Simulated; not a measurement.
# FBiSc2Ir2, a composed functional: a self-consistent calculation at fixed positions

Program: an electronic-structure code (development build), plane waves with its own PAW datasets. The cell is a stack of two films. It was generated, and needn't be a real material.

## Input

Lengths are in Å, energies in eV and positions fractional. Keys for the starting density, mixing and convergence are left out.

```yaml
crystal:
  lattice:
    - [3.593353, 0.029676, -0.028773]
    - [-0.858876, 3.239167, 0.07775]
    - [-0.074723, 0.203111, 9.288586]
  atoms:
    - { symbol: F, position: [0.734679, 0.60978, 0.099048] }
    - { symbol: Bi, position: [0.111236, 0.317744, 0.293776] }
    - { symbol: Sc, position: [0.843311, 0.178313, 0.626626] }
    - { symbol: Sc, position: [0.847246, 0.198123, 0.908277] }
    - { symbol: Ir, position: [0.358202, 0.681837, 0.475035] }
    - { symbol: Ir, position: [0.35975, 0.6688, 0.759911] }
kpoints:
  mp_grid: { grid: [5, 6, 2], shift: [0.0, 0.5, 0.5] }
magnetization:
  spin_polarized: false
scf:
  occupations: { method: fermi_dirac }
  lower_state_search: "off"
hamiltonian:
  pseudopotentials: { kind: paw }
  xc: { exchange: r2scan, correlation: pbe }
basis:
  ecutwfc: 500
```

## Result

- Free energy: -41392.6150 eV per cell, -6898.7692 eV per atom (its zero depends on the PAW datasets)
- Energy extrapolated to zero smearing: -41392.5490 eV per cell
- Valence electrons: 78
- k-points at the start of the run: 30
- Spin: not polarised

Electrons near each atom are the smooth valence density's integral over a sphere (radii in Å: F 0.96, Bi 1.40, Sc 1.40, Ir 1.40). The spheres may overlap, only waves up to 11 Å⁻¹ are summed, and the values aren't ionic charges.

| Atom | Electrons |
|---|---|
| F 1 | 6.71 |
| Bi 2 | 13.23 |
| Sc 3 | 10.15 |
| Sc 4 | 9.66 |
| Ir 5 | 16.59 |
| Ir 6 | 16.33 |

Long-wave Fourier components of the smooth valence density, as its integral over the cell times exp(-iG·r), in electrons:

| h k l | d, Å | Re | Im |
|---|---|---|---|
| 0 0 1 | 9.281 | -11.7 | 9.08 |
| 0 0 2 | 4.641 | -4.84 | 4.92 |
| 1 0 0 | 3.481 | -0.07 | -6.02 |
| 1 0 -1 | 3.264 | 6.61 | 21.7 |
| 1 0 1 | 3.254 | 2.56 | 7.59 |
| 0 1 0 | 3.244 | -12.7 | 2.78 |
| 0 1 1 | 3.105 | -3.91 | -0.33 |
| 0 0 3 | 3.094 | -3.35 | -3.88 |
| 0 1 -1 | 3.021 | 5.93 | -9.04 |
| 1 0 -2 | 2.791 | -14.5 | 7.09 |
| 1 0 2 | 2.779 | 7.80 | 8.20 |
| 1 -1 0 | 2.735 | -8.13 | 29.5 |
| 0 1 2 | 2.715 | 5.14 | 4.16 |
| 1 -1 -1 | 2.653 | 13.9 | -1.21 |

This state isn't known to be the ground state.
